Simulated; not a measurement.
# SbAu2Pb, PBE: a self-consistent calculation at fixed positions

Program: an electronic-structure code (development build), plane waves with its own PAW datasets. The cell is a known structure type with other elements put in, at an estimated volume, with no exact symmetry. It was generated, and needn't be a real material.

## Input

Lengths are in Å, energies in eV and positions fractional. Keys for the starting density, mixing and convergence are left out.

```yaml
crystal:
  lattice:
    - [0.11145061, 3.74359945, 3.78911142]
    - [3.67397658, 0.09049171, 3.81007033]
    - [3.67102091, 3.76160368, 0.09344739]
  atoms:
    - { symbol: Sb, position: [0.497589, 0.507181, 0.520139] }
    - { symbol: Au, position: [0.244648, 0.26361, 0.243169] }
    - { symbol: Au, position: [0.752153, 0.74332, 0.747392] }
    - { symbol: Pb, position: [0.019666, 0.98709, 0.004514] }
kpoints:
  mp_grid: { grid: [4, 4, 4], shift: [0.0, 0.0, 0.0] }
magnetization:
  spin_polarized: false
scf:
  occupations: { method: fermi_dirac }
  lower_state_search: "off"
hamiltonian:
  pseudopotentials: { kind: paw }
  xc: pbe
basis:
  ecutwfc: 420
```

## Result

- Free energy: -44689.3321 eV per cell, -11172.3330 eV per atom (its zero depends on the PAW datasets)
- Energy extrapolated to zero smearing: -44689.3099 eV per cell
- Valence electrons: 67
- k-points at the start of the run: 36
- Spin: not polarised

Electrons near each atom are the smooth valence density's integral over a sphere (radii in Å: Sb 1.40, Au 1.40, Pb 1.40). The spheres may overlap, only waves up to 11 Å⁻¹ are summed, and the values aren't ionic charges.

| Atom | Electrons |
|---|---|
| Sb 1 | 12.89 |
| Au 2 | 17.70 |
| Au 3 | 17.70 |
| Pb 4 | 11.89 |

Long-wave Fourier components of the smooth valence density, as its integral over the cell times exp(-iG·r), in electrons:

| h k l | d, Å | Re | Im |
|---|---|---|---|
| 1 1 1 | 4.376 | -0.35 | 1.07 |
| 0 1 0 | 4.235 | -3.18 | 1.34 |
| 0 0 1 | 4.232 | -0.81 | 1.14 |
| 1 0 0 | 4.201 | -0.67 | -1.37 |
| 1 1 0 | 3.751 | -8.20 | -0.37 |
| 1 0 1 | 3.706 | -8.30 | -3.60 |
| 0 1 1 | 3.614 | -8.21 | -1.48 |
| 2 1 1 | 2.661 | 35.0 | -1.77 |
| 1 2 1 | 2.643 | 34.8 | -1.59 |
| 1 1 2 | 2.626 | 34.4 | -1.82 |
| 0 1 -1 | 2.612 | 34.4 | 0.26 |
| 1 0 -1 | 2.564 | 33.7 | 0.10 |
| 1 -1 0 | 2.550 | 33.4 | -0.15 |
| 2 2 1 | 2.290 | -2.58 | 0.65 |

This state isn't known to be the ground state.
